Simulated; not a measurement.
# Zr5As5Ti4, a composed functional: a self-consistent calculation at fixed positions

Program: an electronic-structure code (development build), plane waves with its own PAW datasets. The system is an isolated atom, molecule or cluster in a periodic box.

## Input

Lengths are in Å, energies in eV and positions fractional. Keys for the starting density, mixing and convergence are left out.

```yaml
crystal:
  lattice:
    - [13.559127, 0.0, 0.0]
    - [0.0, 13.559127, 0.0]
    - [0.0, 0.0, 13.559127]
  atoms:
    - { symbol: Zr, position: [0.363316709, 0.363316709, 0.651429567] }
    - { symbol: Zr, position: [0.5, 0.5, 0.5] }
    - { symbol: As, position: [0.363316709, 0.363316709, 0.448001429] }
    - { symbol: As, position: [0.5, 0.5, 0.703428138] }
    - { symbol: Ti, position: [0.363316709, 0.5, 0.309000737], spin: 1 }
    - { symbol: Ti, position: [0.5, 0.363316709, 0.309000737], spin: 1 }
    - { symbol: Zr, position: [0.636683291, 0.363316709, 0.651429567] }
    - { symbol: As, position: [0.636683291, 0.363316709, 0.448001429] }
    - { symbol: Ti, position: [0.636683291, 0.5, 0.309000737], spin: 1 }
    - { symbol: Zr, position: [0.363316709, 0.636683291, 0.651429567] }
    - { symbol: As, position: [0.363316709, 0.636683291, 0.448001429] }
    - { symbol: Ti, position: [0.5, 0.636683291, 0.309000737], spin: 1 }
    - { symbol: Zr, position: [0.636683291, 0.636683291, 0.651429567] }
    - { symbol: As, position: [0.636683291, 0.636683291, 0.448001429] }
kpoints:
  mp_grid: { grid: [1, 1, 1], shift: [0.0, 0.0, 0.0] }
magnetization:
  spin_polarized: true
scf:
  occupations: { method: fermi_dirac }
hamiltonian:
  pseudopotentials: { kind: paw }
  xc: { exchange: r2scan, correlation: pbesol }
basis:
  ecutwfc: 500
```

## Result

- Free energy: -55379.3001 eV per cell, -3955.6643 eV per atom (its zero depends on the PAW datasets)
- Energy extrapolated to zero smearing: -55379.1618 eV per cell
- Valence electrons: 183
- k-points at the start of the run: 1 (the crystal's symmetry wasn't imposed)
- Spin: collinear
- Total spin moment of the cell: about 12.7 μB

Electrons near each atom are the smooth valence density's integral over a sphere (radii in Å: Zr 1.40, As 1.40, Ti 1.40). The spheres may overlap, only waves up to 11 Å⁻¹ are summed, and the values aren't ionic charges. The spin moments are the program's own, from other spheres that don't overlap.

| Atom | Electrons | Spin moment, μB |
|---|---|---|
| Zr 1 | 9.89 | 1.05 |
| Zr 2 | 10.06 | 0.07 |
| As 3 | 14.19 | -0.12 |
| As 4 | 14.35 | -0.04 |
| Ti 5 | 10.75 | 1.19 |
| Ti 6 | 10.75 | 1.19 |
| Zr 7 | 9.86 | 0.99 |
| As 8 | 14.19 | -0.12 |
| Ti 9 | 10.75 | 1.19 |
| Zr 10 | 9.87 | -0.38 |
| As 11 | 14.19 | -0.06 |
| Ti 12 | 10.75 | 1.20 |
| Zr 13 | 9.89 | 1.05 |
| As 14 | 14.19 | -0.12 |

Long-wave Fourier components of the smooth valence density, as its integral over the cell times exp(-iG·r), in electrons:

| h k l | d, Å | Re | Im |
|---|---|---|---|
| 0 0 1 | 13.559 | -115 | -11.0 |
| 0 1 0 | 13.559 | -133 | 0.01 |
| 1 0 0 | 13.559 | -133 | -0.01 |
| 0 1 1 | 9.588 | 81.2 | 9.54 |
| 0 1 -1 | 9.588 | 81.1 | -9.60 |
| 1 0 1 | 9.588 | 81.1 | 9.60 |
| 1 0 -1 | 9.588 | 81.2 | -9.54 |
| 1 1 0 | 9.588 | 98.6 | 0.00 |
| 1 -1 0 | 9.588 | 98.4 | 0.03 |
| 1 1 1 | 7.828 | -58.3 | -6.25 |
| 1 1 -1 | 7.828 | -58.3 | 6.25 |
| 1 -1 1 | 7.828 | -58.3 | -6.51 |
| 1 -1 -1 | 7.828 | -58.3 | 6.43 |
| 0 0 2 | 6.780 | -0.85 | 17.1 |

A later search on this cell and these settings reached a state 6.0 meV per atom lower, so the state above isn't the ground state.
